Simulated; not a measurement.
# Mn2F6, a composed functional +U: a self-consistent calculation at fixed positions

Program: an electronic-structure code (development build), plane waves with its own PAW datasets. The cell is a known structure type with other elements put in, at an estimated volume. It was generated, and needn't be a real material.

## Input

Lengths are in Å, energies in eV and positions fractional. Keys for the starting density, mixing and convergence are left out.

```yaml
crystal:
  lattice:
    - [5.011805, 0.0, 0.0]
    - [-2.505903, 1.446781, 4.561364]
    - [-2.505903, -4.340352, 0.0]
  atoms:
    - { symbol: Mn, position: [0.0, 0.0, 0.0], spin: 4.5 }
    - { symbol: Mn, position: [0.0, 0.5, 0.5], spin: 4.5 }
    - { symbol: F, position: [0.8675, 0.25, 0.75] }
    - { symbol: F, position: [0.1325, 0.25, 0.3825] }
    - { symbol: F, position: [0.5, 0.25, 0.1175] }
    - { symbol: F, position: [0.1325, 0.75, 0.25] }
    - { symbol: F, position: [0.8675, 0.75, 0.6175] }
    - { symbol: F, position: [0.5, 0.75, 0.8825] }
kpoints:
  mp_grid: { grid: [5, 4, 4], shift: [0.5, 0.0, 0.5] }
magnetization:
  spin_polarized: true
scf:
  occupations: { method: fermi_dirac, width: 0.0474 }
hamiltonian:
  pseudopotentials: { kind: paw }
  xc: { exchange: r2scan, correlation: pbesol }
  hubbard:
    projectors: all-electron-ortho-atomic
    sites: [{ species: Mn, l: d, u_eff: 1.69 }]
basis:
  ecutwfc: 500
```

## Result

- Free energy: -12687.4454 eV per cell, -1585.9307 eV per atom (its zero depends on the PAW datasets)
- Energy extrapolated to zero smearing: -12687.4384 eV per cell
- Valence electrons: 72
- k-points at the start of the run: 40
- Spin: collinear
- Total spin moment of the cell: about 8.0 μB

Electrons near each atom are the smooth valence density's integral over a sphere (radii in Å: Mn 1.40, F 0.96). The spheres may overlap, only waves up to 11 Å⁻¹ are summed, and the values aren't ionic charges. The spin moments are the program's own, from other spheres that don't overlap.

| Atom | Electrons | Spin moment, μB |
|---|---|---|
| Mn 1 | 14.71 | 3.55 |
| Mn 2 | 14.71 | 3.55 |
| F 3 | 6.76 | -0.01 |
| F 4 | 6.76 | -0.01 |
| F 5 | 6.76 | -0.01 |
| F 6 | 6.76 | -0.01 |
| F 7 | 6.76 | -0.01 |
| F 8 | 6.76 | -0.01 |

Long-wave Fourier components of the smooth valence density, as its integral over the cell times exp(-iG·r), in electrons:

| h k l | d, Å | Re | Im |
|---|---|---|---|
| 1 0 0 | 3.665 | 26.4 | 0.00 |
| 1 -1 -1 | 3.665 | 26.4 | 0.00 |
| 0 1 -1 | 3.665 | 26.4 | 0.00 |
| 0 1 1 | 2.687 | 15.3 | 0.00 |
| 1 1 -1 | 2.687 | 15.3 | 0.00 |
| 1 -2 0 | 2.687 | 15.3 | 0.00 |
| 2 -1 -1 | 2.506 | 4.00 | 0.00 |
| 1 -1 1 | 2.506 | 4.00 | 0.00 |
| 1 0 -2 | 2.506 | 4.00 | 0.00 |
| 0 2 0 | 2.281 | -10.4 | 0.00 |
| 2 0 -1 | 2.196 | 21.8 | 0.00 |
| 2 -2 -1 | 2.196 | -21.8 | 0.00 |
| 1 0 1 | 2.196 | -21.8 | 0.00 |
| 1 1 -2 | 2.196 | -21.8 | 0.00 |

This state isn't known to be the ground state.
